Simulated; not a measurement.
# Cu2S2Fe2O2, r2SCAN: a self-consistent calculation at fixed positions

Program: an electronic-structure code (development build), plane waves with its own PAW datasets. The cell is disordered. It was generated, and needn't be a real material.

## Input

Lengths are in Å, energies in eV and positions fractional. Keys for the starting density, mixing and convergence are left out.

```yaml
crystal:
  lattice:
    - [4.567822, 0.11887, -0.573587]
    - [-0.219205, 4.459583, 0.501236]
    - [0.34507, 0.457072, 6.314738]
  atoms:
    - { symbol: Cu, position: [0.994351, 0.235134, 0.119539] }
    - { symbol: Cu, position: [0.499178, 0.592348, 0.065694] }
    - { symbol: S, position: [0.24481, 0.478266, 0.435087] }
    - { symbol: S, position: [0.216166, 0.822793, 0.687763] }
    - { symbol: Fe, position: [0.508275, 0.012337, 0.343262] }
    - { symbol: Fe, position: [0.736949, 0.040747, 0.757983] }
    - { symbol: O, position: [0.578993, 0.532977, 0.708562] }
    - { symbol: O, position: [0.770636, 0.433552, 0.453496] }
kpoints:
  mp_grid: { grid: [4, 4, 3], shift: [0.5, 0.5, 0.0] }
magnetization:
  spin_polarized: false
scf:
  occupations: { method: fermi_dirac }
  lower_state_search: "off"
hamiltonian:
  pseudopotentials: { kind: paw }
  xc: r2scan
basis:
  ecutwfc: 500
```

## Result

- Free energy: -25168.4106 eV per cell, -3146.0513 eV per atom (its zero depends on the PAW datasets)
- Energy extrapolated to zero smearing: -25168.2496 eV per cell
- Valence electrons: 94
- k-points at the start of the run: 24
- Spin: not polarised

Electrons near each atom are the smooth valence density's integral over a sphere (radii in Å: Cu 1.40, S 1.32, Fe 1.40, O 0.95). The spheres may overlap, only waves up to 11 Å⁻¹ are summed, and the values aren't ionic charges.

| Atom | Electrons |
|---|---|
| Cu 1 | 18.11 |
| Cu 2 | 18.12 |
| S 3 | 5.09 |
| S 4 | 5.17 |
| Fe 5 | 15.10 |
| Fe 6 | 15.07 |
| O 7 | 5.42 |
| O 8 | 5.39 |

Long-wave Fourier components of the smooth valence density, as its integral over the cell times exp(-iG·r), in electrons:

| h k l | d, Å | Re | Im |
|---|---|---|---|
| 0 0 1 | 6.225 | 8.69 | -10.4 |
| 1 0 0 | 4.593 | -17.6 | 14.3 |
| 0 1 0 | 4.418 | 2.10 | -9.87 |
| 0 1 1 | 3.950 | -19.1 | 3.23 |
| 1 0 -1 | 3.812 | 15.0 | -1.53 |
| 1 0 1 | 3.590 | -6.65 | 0.97 |
| 0 1 -1 | 3.334 | -0.36 | -7.09 |
| 1 -1 0 | 3.224 | -2.27 | 29.8 |
| 1 1 0 | 3.145 | 11.6 | -15.0 |
| 0 0 2 | 3.112 | -5.31 | -13.5 |
| 1 -1 -1 | 3.091 | 14.8 | 18.1 |
| 1 1 1 | 2.907 | -3.55 | -4.91 |
| 0 1 2 | 2.789 | -28.6 | 19.6 |
| 1 1 -1 | 2.717 | 34.8 | -23.8 |

This state isn't known to be the ground state.
